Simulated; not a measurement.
# O2Zr2Ti3, r2SCAN +U: a self-consistent calculation at fixed positions

Program: an electronic-structure code (development build), plane waves with its own PAW datasets. The cell is a crystal's, with a point defect. It was generated, and needn't be a real material.

## Input

Lengths are in Å, energies in eV and positions fractional. Keys for the starting density, mixing and convergence are left out.

```yaml
crystal:
  lattice:
    - [2.54927, 4.15294, -0.035728]
    - [2.436959, -4.086245, 0.036693]
    - [-0.001218, 0.054287, -6.230931]
  atoms:
    - { symbol: O, position: [0.78798, 0.250519, 0.978053] }
    - { symbol: O, position: [0.251699, 0.772982, 0.996283] }
    - { symbol: Zr, position: [0.995199, 0.988588, 0.498999] }
    - { symbol: Ti, position: [0.385633, 0.695568, 0.753141] }
    - { symbol: Ti, position: [0.681454, 0.39038, 0.267703] }
    - { symbol: Ti, position: [0.302038, 0.668804, 0.261716] }
    - { symbol: Zr, position: [0.996782, 0.995547, 0.018701] }
kpoints:
  mp_grid: { grid: [4, 4, 3], shift: [0.5, 0.5, 0.0] }
magnetization:
  spin_polarized: true
scf:
  occupations: { method: cold, width: 0.0312 }
hamiltonian:
  pseudopotentials: { kind: paw }
  xc: r2scan
  hubbard:
    projectors: all-electron-ortho-atomic
    sites: [{ species: Ti, l: d, u_eff: 1.68 }]
basis:
  ecutwfc: 500
```

## Result

- Free energy: -17036.1595 eV per cell, -2433.7371 eV per atom (its zero depends on the PAW datasets)
- Energy extrapolated to zero smearing: -17036.1594 eV per cell
- Valence electrons: 72
- k-points at the start of the run: 24
- Spin: collinear
- Total spin moment of the cell: about -1.9 μB

Electrons near each atom are the smooth valence density's integral over a sphere (radii in Å: O 0.95, Zr 1.40, Ti 1.40). The spheres may overlap, only waves up to 11 Å⁻¹ are summed, and the values aren't ionic charges. The spin moments are the program's own, from other spheres that don't overlap.

| Atom | Electrons | Spin moment, μB |
|---|---|---|
| O 1 | 5.72 | -0.10 |
| O 2 | 6.03 | 0.06 |
| Zr 3 | 9.98 | -0.13 |
| Ti 4 | 11.25 | -0.81 |
| Ti 5 | 10.90 | 0.83 |
| Ti 6 | 11.39 | -0.55 |
| Zr 7 | 10.50 | -0.03 |

Long-wave Fourier components of the smooth valence density, as its integral over the cell times exp(-iG·r), in electrons:

| h k l | d, Å | Re | Im |
|---|---|---|---|
| 0 0 1 | 6.230 | 9.24 | -10.8 |
| 1 0 0 | 4.316 | 4.03 | -6.01 |
| 0 1 0 | 4.214 | 2.44 | 11.4 |
| 1 -1 0 | 4.118 | -5.66 | 6.28 |
| 1 0 1 | 3.562 | 5.99 | -1.48 |
| 1 0 -1 | 3.534 | -2.91 | 0.44 |
| 0 1 -1 | 3.506 | 6.65 | -6.77 |
| 0 1 1 | 3.475 | -3.39 | 6.33 |
| 1 -1 1 | 3.463 | -18.2 | 4.00 |
| 1 -1 -1 | 3.408 | 0.41 | -1.35 |
| 0 0 2 | 3.115 | -1.19 | 3.30 |
| 1 0 2 | 2.536 | 18.2 | 2.64 |
| 0 1 -2 | 2.517 | 18.8 | -4.29 |
| 1 0 -2 | 2.516 | 20.2 | 6.04 |

This state isn't known to be the ground state.
